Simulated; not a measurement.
# KRh2P2O8, PBE: a self-consistent calculation at fixed positions

Program: an electronic-structure code (development build), plane waves with its own PAW datasets. The cell is a known structure type with other elements put in, then strained and with its atoms displaced. It was generated, and needn't be a real material.

## Input

Lengths are in Å, energies in eV and positions fractional. Keys for the starting density, mixing and convergence are left out.

```yaml
crystal:
  lattice:
    - [4.922818, 0.003927, 0.000209]
    - [-2.458008, 4.265787, -0.000165]
    - [-2.459942, 1.420506, 7.840461]
  atoms:
    - { symbol: K, position: [0.975332, 0.997828, 0.000739] }
    - { symbol: Rh, position: [0.173674, 0.830429, 0.525526] }
    - { symbol: Rh, position: [0.823018, 0.145217, 0.505491] }
    - { symbol: P, position: [0.61776, 0.441489, 0.701738] }
    - { symbol: P, position: [0.432517, 0.57758, 0.276843] }
    - { symbol: O, position: [0.626673, 0.340898, 0.912821] }
    - { symbol: O, position: [0.345911, 0.630572, 0.074472] }
    - { symbol: O, position: [0.548766, 0.153763, 0.67071] }
    - { symbol: O, position: [0.87206, 0.808301, 0.633502] }
    - { symbol: O, position: [0.235563, 0.44282, 0.676183] }
    - { symbol: O, position: [0.483409, 0.889656, 0.362088] }
    - { symbol: O, position: [0.139472, 0.259431, 0.331165] }
    - { symbol: O, position: [0.767039, 0.572485, 0.333154] }
kpoints:
  mp_grid: { grid: [4, 4, 3], shift: [0.5, 0.5, 0.0] }
magnetization:
  spin_polarized: false
scf:
  occupations: { method: fermi_dirac }
  lower_state_search: "off"
hamiltonian:
  pseudopotentials: { kind: paw }
  xc: pbe
basis:
  ecutwfc: 420
```

## Result

- Free energy: -20388.7530 eV per cell, -1568.3656 eV per atom (its zero depends on the PAW datasets)
- Energy extrapolated to zero smearing: -20388.6661 eV per cell
- Valence electrons: 101
- k-points at the start of the run: 24
- Spin: not polarised

Electrons near each atom are the smooth valence density's integral over a sphere (radii in Å: K 1.40, Rh 1.40, P 1.39, O 0.95). The spheres may overlap, only waves up to 11 Å⁻¹ are summed, and the values aren't ionic charges.

| Atom | Electrons |
|---|---|
| K 1 | 7.83 |
| Rh 2 | 16.53 |
| Rh 3 | 17.01 |
| P 4 | 8.62 |
| P 5 | 8.26 |
| O 6 | 5.64 |
| O 7 | 5.73 |
| O 8 | 6.09 |
| O 9 | 6.01 |
| O 10 | 5.64 |
| O 11 | 5.80 |
| O 12 | 5.82 |
| O 13 | 5.81 |

Long-wave Fourier components of the smooth valence density, as its integral over the cell times exp(-iG·r), in electrons:

| h k l | d, Å | Re | Im |
|---|---|---|---|
| 0 0 1 | 7.841 | -33.2 | 3.30 |
| 0 1 0 | 4.199 | 8.42 | -0.05 |
| 1 0 0 | 4.199 | 4.97 | 1.92 |
| 1 -1 -1 | 4.193 | 3.31 | 2.30 |
| 0 1 1 | 4.012 | -6.46 | 0.00 |
| 1 0 -1 | 4.011 | -4.99 | -1.66 |
| 1 -1 0 | 4.007 | -2.95 | 2.78 |
| 0 0 2 | 3.920 | 19.7 | -4.62 |
| 0 1 -1 | 3.454 | -17.7 | -4.10 |
| 1 0 1 | 3.454 | -11.9 | -1.14 |
| 1 -1 -2 | 3.450 | -12.0 | 1.39 |
| 0 1 2 | 3.161 | 26.5 | 1.89 |
| 1 0 -2 | 3.161 | 22.4 | 5.57 |
| 1 -1 1 | 3.158 | 21.4 | -2.08 |

This state isn't known to be the ground state.
